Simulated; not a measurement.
# SnPd2Sc, PBE: a self-consistent calculation at fixed positions

Program: an electronic-structure code (development build), plane waves with its own PAW datasets. The cell matches entry 1522424 of the Crystallography Open Database, at 1.014 times its volume per atom.

## Input

Lengths are in Å, energies in eV and positions fractional. Keys for the starting density, mixing and convergence are left out.

```yaml
crystal:
  lattice:
    - [0.0, 3.266161, 3.266161]
    - [3.266161, 0.0, 3.266161]
    - [3.266161, 3.266161, 0.0]
  atoms:
    - { symbol: Sn, position: [0.5, 0.5, 0.5] }
    - { symbol: Pd, position: [0.25, 0.25, 0.25] }
    - { symbol: Pd, position: [0.75, 0.75, 0.75] }
    - { symbol: Sc, position: [0.0, 0.0, 0.0] }
kpoints:
  mp_grid: { grid: [5, 5, 5], shift: [0.0, 0.0, 0.0] }
magnetization:
  spin_polarized: false
scf:
  occupations: { method: fermi_dirac }
  lower_state_search: "off"
hamiltonian:
  pseudopotentials: { kind: paw }
  xc: pbe
basis:
  ecutwfc: 420
```

## Result

- Free energy: -22109.1792 eV per cell, -5527.2948 eV per atom (its zero depends on the PAW datasets)
- Energy extrapolated to zero smearing: -22109.1416 eV per cell
- Valence electrons: 61
- k-points at the start of the run: 10
- Spin: not polarised

Electrons near each atom are the smooth valence density's integral over a sphere (radii in Å: Sn 1.40, Pd 1.40, Sc 1.40). The spheres may overlap, only waves up to 11 Å⁻¹ are summed, and the values aren't ionic charges.

| Atom | Electrons |
|---|---|
| Sn 1 | 12.37 |
| Pd 2 | 17.40 |
| Pd 3 | 17.40 |
| Sc 4 | 9.62 |

Long-wave Fourier components of the smooth valence density, as its integral over the cell times exp(-iG·r), in electrons:

| h k l | d, Å | Re | Im |
|---|---|---|---|
| 0 1 0 | 3.771 | -2.20 | 0.00 |
| 1 0 0 | 3.771 | -2.20 | 0.00 |
| 1 1 1 | 3.771 | -2.20 | 0.00 |
| 0 0 1 | 3.771 | -2.20 | 0.00 |
| 0 1 1 | 3.266 | -9.38 | 0.00 |
| 1 0 1 | 3.266 | -9.38 | 0.00 |
| 1 1 0 | 3.266 | -9.38 | 0.00 |
| 1 1 2 | 2.309 | 29.0 | 0.00 |
| 1 2 1 | 2.309 | 29.0 | 0.00 |
| 1 -1 0 | 2.309 | 29.0 | 0.00 |
| 2 1 1 | 2.309 | 29.0 | 0.00 |
| 0 1 -1 | 2.309 | 29.0 | 0.00 |
| 1 0 -1 | 2.309 | 29.0 | 0.00 |
| 1 2 2 | 1.970 | -1.13 | 0.00 |

This state isn't known to be the ground state.
